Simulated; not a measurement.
# YGe2Pd2, a composed functional: a self-consistent calculation at fixed positions

Program: an electronic-structure code (development build), plane waves with its own PAW datasets. The cell is a crystal's, with a point defect. It was generated, and needn't be a real material.

## Input

Lengths are in Å, energies in eV and positions fractional. Keys for the starting density, mixing and convergence are left out.

```yaml
crystal:
  lattice:
    - [-0.038369, 4.17125, 0.039245]
    - [4.321625, -0.038369, -0.008746]
    - [2.151903, 2.020332, -4.708877]
  atoms:
    - { symbol: "Y", position: [0.018281, 0.021705, 0.994689] }
    - { symbol: Ge, position: [0.381801, 0.401535, 0.213624] }
    - { symbol: Ge, position: [0.646766, 0.651113, 0.743272] }
    - { symbol: Pd, position: [0.772461, 0.277046, 0.479133] }
    - { symbol: Pd, position: [0.276741, 0.752802, 0.479271] }
kpoints:
  mp_grid: { grid: [3, 3, 3], shift: [0, 0, 0] }
magnetization:
  spin_polarized: false
scf:
  occupations: { method: cold, width: 0.061 }
hamiltonian:
  pseudopotentials: { kind: paw }
  xc: { exchange: pbe, correlation: pbe, exx: { coeff: 0.247 } }
basis:
  ecutwfc: 420
```

## Result

The hybrid ran on the mesh above. Its free energy and density were then corrected to a 5×5×4 mesh, by adding the change that a PBE run showed between the two meshes.

- Free energy: -26395.9736 eV per cell, -5279.1947 eV per atom (its zero depends on the PAW datasets)
- Valence electrons: 75
- k-points at the start of the run: 14
- Spin: not polarised

Electrons near each atom are the smooth valence density's integral over a sphere (radii in Å: Y 1.40, Ge 1.40, Pd 1.40). The spheres may overlap, only waves up to 11 Å⁻¹ are summed, and the values aren't ionic charges.

| Atom | Electrons |
|---|---|
| Y 1 | 8.80 |
| Ge 2 | 13.51 |
| Ge 3 | 13.48 |
| Pd 4 | 17.67 |
| Pd 5 | 17.65 |

Long-wave Fourier components of the smooth valence density, as its integral over the cell times exp(-iG·r), in electrons:

| h k l | d, Å | Re | Im |
|---|---|---|---|
| 0 0 1 | 4.723 | -19.8 | -3.36 |
| 0 1 1 | 3.935 | -8.15 | -0.12 |
| 0 1 0 | 3.924 | -10.8 | 1.85 |
| 1 0 0 | 3.842 | -8.44 | 0.61 |
| 1 0 1 | 3.788 | -10.5 | -1.34 |
| 1 -1 0 | 3.028 | 1.16 | 3.03 |
| 1 1 1 | 2.974 | 0.86 | -0.66 |
| 1 -1 -1 | 2.569 | 24.9 | -3.96 |
| 0 1 2 | 2.550 | 12.5 | 0.48 |
| 0 1 -1 | 2.540 | 16.2 | -4.32 |
| 1 0 -1 | 2.536 | 15.8 | -3.29 |
| 1 -1 1 | 2.530 | 26.4 | 2.12 |
| 1 1 0 | 2.529 | 22.6 | -5.73 |
| 1 1 2 | 2.504 | 27.7 | -0.43 |

This state isn't known to be the ground state.
